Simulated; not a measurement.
# Zn2O4, r2SCAN: a self-consistent calculation at fixed positions

Program: an electronic-structure code (development build), plane waves with its own PAW datasets. The cell is a known structure type with other elements put in, at an estimated volume. It was generated, and needn't be a real material.

## Input

Lengths are in Å, energies in eV and positions fractional. Keys for the starting density, mixing and convergence are left out.

```yaml
crystal:
  lattice:
    - [4.39347, 0.0, 0.0]
    - [0.0, 4.39347, 0.0]
    - [0.0, 0.0, 2.927018]
  atoms:
    - { symbol: Zn, position: [0.0, 0.0, 0.0] }
    - { symbol: Zn, position: [0.5, 0.5, 0.5] }
    - { symbol: O, position: [0.303, 0.303, 0.0] }
    - { symbol: O, position: [0.197, 0.803, 0.5] }
    - { symbol: O, position: [0.697, 0.697, 0.0] }
    - { symbol: O, position: [0.803, 0.197, 0.5] }
kpoints:
  mp_grid: { grid: [4, 4, 6], shift: [0.5, 0.5, 0.5] }
magnetization:
  spin_polarized: false
scf:
  occupations: { method: fermi_dirac }
  lower_state_search: "off"
hamiltonian:
  pseudopotentials: { kind: paw }
  xc: r2scan
basis:
  ecutwfc: 500
```

## Result

- Free energy: -8916.9402 eV per cell, -1486.1567 eV per atom (its zero depends on the PAW datasets)
- Energy extrapolated to zero smearing: -8916.8634 eV per cell
- Valence electrons: 48
- k-points at the start of the run: 9
- Spin: not polarised

Electrons near each atom are the smooth valence density's integral over a sphere (radii in Å: Zn 1.40, O 0.95). The spheres may overlap, only waves up to 11 Å⁻¹ are summed, and the values aren't ionic charges.

| Atom | Electrons |
|---|---|
| Zn 1 | 12.81 |
| Zn 2 | 12.81 |
| O 3 | 5.61 |
| O 4 | 5.61 |
| O 5 | 5.61 |
| O 6 | 5.61 |

Long-wave Fourier components of the smooth valence density, as the integral over the cell of the density times exp(-iG·r), in electrons:

| h k l | d, Å | Re | Im |
|---|---|---|---|
| 1 1 0 | 3.107 | 18.6 | 0.00 |
| 1 -1 0 | 3.107 | 18.6 | 0.00 |
| 0 1 1 | 2.436 | 9.77 | 0.00 |
| 0 1 -1 | 2.436 | 9.77 | 0.00 |
| 1 0 1 | 2.436 | 9.77 | 0.00 |
| 1 0 -1 | 2.436 | 9.77 | 0.00 |
| 0 2 0 | 2.197 | 3.21 | 0.00 |
| 2 0 0 | 2.197 | 3.21 | 0.00 |
| 1 1 1 | 2.130 | -11.6 | 0.00 |
| 1 1 -1 | 2.130 | -11.6 | 0.00 |
| 1 -1 1 | 2.130 | 11.6 | 0.00 |
| 1 -1 -1 | 2.130 | 11.6 | 0.00 |
| 1 2 0 | 1.965 | 6.85 | 0.00 |
| 1 -2 0 | 1.965 | -6.85 | 0.00 |

This state isn't known to be the ground state.
